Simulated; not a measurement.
# HfI6Tl2, PBE: a self-consistent calculation at fixed positions

Program: an electronic-structure code (development build), plane waves with its own PAW datasets. The cell is a known structure type with other elements put in, then strained and with its atoms displaced. It was generated, and needn't be a real material.

## Input

Lengths are in Å, energies in eV and positions fractional. Keys for the starting density, mixing and convergence are left out.

```yaml
crystal:
  lattice:
    - [7.819388, 0.053324, 0.074069]
    - [-3.863514, 6.717408, -0.045586]
    - [0.058142, -0.007751, 6.008617]
  atoms:
    - { symbol: Hf, position: [0.978901, 0.003026, 0.004331] }
    - { symbol: I, position: [0.168739, 0.823066, 0.189642] }
    - { symbol: I, position: [0.161335, 0.335968, 0.211969] }
    - { symbol: I, position: [0.670905, 0.82745, 0.211281] }
    - { symbol: I, position: [0.831604, 0.172925, 0.774648] }
    - { symbol: I, position: [0.325781, 0.17495, 0.793301] }
    - { symbol: I, position: [0.816084, 0.649373, 0.828473] }
    - { symbol: Tl, position: [0.341833, 0.679881, 0.711901] }
    - { symbol: Tl, position: [0.667298, 0.329907, 0.31122] }
kpoints:
  mp_grid: { grid: [3, 3, 3], shift: [0.5, 0.0, 0.5] }
magnetization:
  spin_polarized: false
scf:
  occupations: { method: fermi_dirac }
  lower_state_search: "off"
hamiltonian:
  pseudopotentials: { kind: paw }
  xc: pbe
basis:
  ecutwfc: 420
```

## Result

- Free energy: -83689.8943 eV per cell, -9298.8771 eV per atom (its zero depends on the PAW datasets)
- Energy extrapolated to zero smearing: -83689.8940 eV per cell
- Valence electrons: 154
- k-points at the start of the run: 14
- Spin: not polarised

Electrons near each atom are the smooth valence density's integral over a sphere (radii in Å: Hf 1.40, I 1.40, Tl 1.40). The spheres may overlap, only waves up to 11 Å⁻¹ are summed, and the values aren't ionic charges.

| Atom | Electrons |
|---|---|
| Hf 1 | 24.50 |
| I 2 | 15.19 |
| I 3 | 15.24 |
| I 4 | 15.32 |
| I 5 | 15.24 |
| I 6 | 15.22 |
| I 7 | 15.25 |
| Tl 8 | 11.09 |
| Tl 9 | 11.09 |

Long-wave Fourier components of the smooth valence density, as its integral over the cell times exp(-iG·r), in electrons:

| h k l | d, Å | Re | Im |
|---|---|---|---|
| 1 0 0 | 6.804 | 26.6 | 4.21 |
| 0 1 0 | 6.744 | 24.5 | -0.85 |
| 1 -1 0 | 6.724 | 26.5 | 4.34 |
| 0 0 1 | 6.008 | 42.0 | -0.69 |
| 1 0 1 | 4.538 | 22.7 | -0.85 |
| 1 -1 1 | 4.520 | 34.8 | -1.47 |
| 0 1 -1 | 4.492 | 15.9 | 5.40 |
| 0 1 1 | 4.480 | 33.5 | 5.09 |
| 1 0 -1 | 4.470 | 34.0 | 4.52 |
| 1 -1 -1 | 4.441 | 22.1 | -0.24 |
| 1 1 0 | 3.921 | 12.8 | -1.37 |
| 2 -1 0 | 3.909 | 12.0 | 7.22 |
| 1 -2 0 | 3.874 | 12.3 | 5.76 |
| 2 0 0 | 3.402 | -25.8 | 3.35 |

This state isn't known to be the ground state.
